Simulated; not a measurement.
# K2GeSe6, PBE: a self-consistent calculation at fixed positions

Program: an electronic-structure code (development build), plane waves with its own PAW datasets. The cell is a known structure type with other elements put in, at an estimated volume. It was generated, and needn't be a real material.

## Input

Lengths are in Å, energies in eV and positions fractional. Keys for the starting density, mixing and convergence are left out.

```yaml
crystal:
  lattice:
    - [3.293856, 5.705123, 0.0]
    - [-3.293856, 5.705123, 0.0]
    - [0.0, 0.0, 5.450688]
  atoms:
    - { symbol: K, position: [0.3333, 0.3334, 0.7] }
    - { symbol: K, position: [0.6667, 0.6666, 0.3] }
    - { symbol: Ge, position: [0.0, 0.0, 0.0] }
    - { symbol: Se, position: [0.148, 0.704, 0.22] }
    - { symbol: Se, position: [0.148, 0.148, 0.22] }
    - { symbol: Se, position: [0.704, 0.148, 0.22] }
    - { symbol: Se, position: [0.852, 0.296, 0.78] }
    - { symbol: Se, position: [0.296, 0.852, 0.78] }
    - { symbol: Se, position: [0.852, 0.852, 0.78] }
kpoints:
  mp_grid: { grid: [3, 3, 4], shift: [0.0, 0.0, 0.5] }
magnetization:
  spin_polarized: false
scf:
  occupations: { method: fermi_dirac }
  lower_state_search: "off"
hamiltonian:
  pseudopotentials: { kind: paw }
  xc: pbe
basis:
  ecutwfc: 420
```

## Result

- Free energy: -40177.5894 eV per cell, -4464.1766 eV per atom (its zero depends on the PAW datasets)
- Energy extrapolated to zero smearing: -40177.4885 eV per cell
- Valence electrons: 128
- k-points at the start of the run: 12
- Spin: not polarised

Electrons near each atom are the smooth valence density's integral over a sphere (radii in Å: K 1.40, Ge 1.40, Se 1.40). The spheres may overlap, only waves up to 11 Å⁻¹ are summed, and the values aren't ionic charges.

| Atom | Electrons |
|---|---|
| K 1 | 7.86 |
| K 2 | 7.86 |
| Ge 3 | 15.74 |
| Se 4 | 15.22 |
| Se 5 | 15.22 |
| Se 6 | 15.22 |
| Se 7 | 15.22 |
| Se 8 | 15.22 |
| Se 9 | 15.22 |

Long-wave Fourier components of the smooth valence density, as its integral over the cell times exp(-iG·r), in electrons:

| h k l | d, Å | Re | Im |
|---|---|---|---|
| 0 1 0 | 5.705 | 30.8 | 0.00 |
| 1 0 0 | 5.705 | 30.8 | 0.00 |
| 1 1 0 | 5.705 | 30.8 | 0.00 |
| 0 0 1 | 5.451 | 23.5 | 0.00 |
| 0 1 1 | 3.941 | 11.4 | 0.00 |
| 0 1 -1 | 3.941 | 23.0 | 0.00 |
| 1 0 1 | 3.941 | 11.4 | 0.00 |
| 1 0 -1 | 3.941 | 23.0 | 0.00 |
| 1 1 1 | 3.941 | 23.0 | 0.00 |
| 1 1 -1 | 3.941 | 11.4 | 0.00 |
| 1 -1 0 | 3.294 | 0.81 | 0.00 |
| 1 2 0 | 3.294 | 0.81 | 0.00 |
| 2 1 0 | 3.294 | 0.82 | 0.00 |
| 0 2 0 | 2.853 | -24.9 | 0.00 |

This state isn't known to be the ground state.
